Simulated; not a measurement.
# DyS2Rb, PBE with spin-orbit coupling: a self-consistent calculation at fixed positions

Program: an electronic-structure code (development build), plane waves with its own PAW datasets. The cell is a known structure type with other elements put in, at an estimated volume. It was generated, and needn't be a real material.

## Input

Lengths are in Å, energies in eV and positions fractional. Keys for the starting density, mixing and convergence are left out.

```yaml
crystal:
  lattice:
    - [2.03906526, 3.53175706, 0.0]
    - [-2.03906526, 3.53175706, 0.0]
    - [0.0, -2.3545047, 7.73764731]
  atoms:
    - { symbol: Dy, position: [0.5, 0.5, 0.5], spin: 5, spin_axis: [0.5, 0.86602, 0.0] }
    - { symbol: S, position: [0.2308, 0.2308, 0.6924] }
    - { symbol: S, position: [0.7692, 0.7692, 0.3076] }
    - { symbol: Rb, position: [0.0, 0.0, 0.0] }
kpoints:
  mp_grid: { grid: [5, 5, 3], shift: [0.0, 0.0, 0.5] }
magnetization:
  noncollinear: true
  spin_orbit: true
scf:
  occupations: { method: fermi_dirac }
hamiltonian:
  pseudopotentials: { kind: paw_fr }
  xc: pbe
basis:
  ecutwfc: 420
```

## Result

- Free energy: -15696.6327 eV per cell, -3924.1582 eV per atom (its zero depends on the PAW datasets)
- Energy extrapolated to zero smearing: -15696.5610 eV per cell
- Valence electrons: 41
- k-points at the start of the run: 38
- Spin: spinor wavefunctions
- Total spin moment of the cell: about (2.4, 4.2, 0.0) μB

Electrons near each atom are the smooth valence density's integral over a sphere (radii in Å: Dy 1.40, S 1.32, Rb 1.40). The spheres may overlap, only waves up to 11 Å⁻¹ are summed, and the values aren't ionic charges. The spin moments are the program's own, under a smooth weight round each atom that overlaps its neighbours', so an atom can show some of a neighbour's spin and they needn't add up to the total.

| Atom | Electrons | Spin moment (x, y, z), μB |
|---|---|---|
| Dy 1 | 17.70 | 2.24, 3.98, 0.04 |
| S 2 | 5.36 | 0.02, 0.04, 0.00 |
| S 3 | 5.36 | 0.02, 0.04, 0.00 |
| Rb 4 | 7.47 | 0.00, 0.00, 0.00 |

Long-wave Fourier components of the smooth valence density, as its integral over the cell times exp(-iG·r), in electrons:

| h k l | d, Å | Re | Im |
|---|---|---|---|
| 0 0 1 | 7.738 | -14.3 | 0.00 |
| 0 0 2 | 3.869 | 14.2 | 0.00 |
| 0 1 0 | 3.492 | -7.97 | 0.00 |
| 1 0 0 | 3.492 | -7.97 | 0.00 |
| 1 1 -1 | 3.492 | -7.97 | 0.00 |
| 0 1 -1 | 3.379 | 12.0 | 0.00 |
| 1 0 -1 | 3.379 | 12.0 | 0.00 |
| 1 1 0 | 3.379 | 12.0 | 0.00 |
| 0 1 1 | 3.017 | 21.6 | 0.00 |
| 1 0 1 | 3.017 | 21.6 | 0.00 |
| 1 1 -2 | 3.017 | 21.6 | 0.00 |
| 0 1 -2 | 2.811 | -5.45 | 0.00 |
| 1 0 -2 | 2.811 | -5.45 | 0.00 |
| 1 1 1 | 2.811 | -5.45 | 0.00 |

This state isn't known to be the ground state. An open f shell has many self-consistent states, and a run often ends in a higher one.
